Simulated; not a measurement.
# Pb2TmSi2As, a composed functional: a self-consistent calculation at fixed positions

Program: an electronic-structure code (development build), plane waves with its own PAW datasets. The cell is a crystal's, with a point defect. It was generated, and needn't be a real material.

## Input

Lengths are in Å, energies in eV and positions fractional. Keys for the starting density, mixing and convergence are left out.

```yaml
crystal:
  lattice:
    - [-0.030164, 4.771365, -0.081073]
    - [4.790309, -0.030164, 0.042004]
    - [2.323967, 2.478892, -6.291947]
  atoms:
    - { symbol: Pb, position: [0.764164, 0.248035, 0.487858] }
    - { symbol: Pb, position: [0.255884, 0.746232, 0.500959] }
    - { symbol: Tm, position: [0.984535, 0.003013, 0.993055] }
    - { symbol: Si, position: [0.372863, 0.367159, 0.252397] }
    - { symbol: Si, position: [0.615527, 0.633606, 0.749911] }
    - { symbol: As, position: [0.038577, 0.447579, 0.154275] }
kpoints:
  mp_grid: { grid: [4, 4, 3], shift: [0.0, 0.0, 0.5] }
magnetization:
  spin_polarized: false
scf:
  occupations: { method: fermi_dirac }
  lower_state_search: standard
hamiltonian:
  pseudopotentials: { kind: paw }
  xc: { exchange: r2scan, correlation: pbe }
basis:
  ecutwfc: 500
```

## Result

- Free energy: -42894.2524 eV per cell, -7149.0421 eV per atom (its zero depends on the PAW datasets)
- Energy extrapolated to zero smearing: -42894.0834 eV per cell
- Valence electrons: 74
- k-points at the start of the run: 26
- Spin: not polarised

Electrons near each atom are the smooth valence density's integral over a sphere (radii in Å: Pb 1.40, Tm 1.40, Si 1.40, As 1.40). The spheres may overlap, only waves up to 11 Å⁻¹ are summed, and the values aren't ionic charges.

| Atom | Electrons |
|---|---|
| Pb 1 | 12.43 |
| Pb 2 | 12.08 |
| Tm 3 | 20.88 |
| Si 4 | 3.88 |
| Si 5 | 3.06 |
| As 6 | 15.21 |

Long-wave Fourier components of the smooth valence density, as its integral over the cell times exp(-iG·r), in electrons:

| h k l | d, Å | Re | Im |
|---|---|---|---|
| 0 0 1 | 6.269 | 4.53 | -11.1 |
| 1 0 1 | 4.509 | 20.2 | -9.01 |
| 0 1 0 | 4.500 | 3.83 | -4.32 |
| 0 1 1 | 4.448 | 4.72 | 7.81 |
| 1 0 0 | 4.408 | 27.8 | -1.28 |
| 1 -1 0 | 3.400 | -6.44 | 9.29 |
| 1 1 1 | 3.359 | -4.17 | 10.7 |
| 1 0 2 | 3.198 | 11.1 | -5.73 |
| 0 1 -1 | 3.176 | 16.0 | -11.2 |
| 0 0 2 | 3.135 | 25.6 | -7.32 |
| 0 1 2 | 3.122 | 19.3 | 11.6 |
| 1 0 -1 | 3.091 | 24.6 | 8.00 |
| 1 -1 1 | 3.036 | 30.3 | 12.0 |
| 1 1 2 | 2.975 | 33.2 | 12.6 |

This state isn't known to be the ground state.
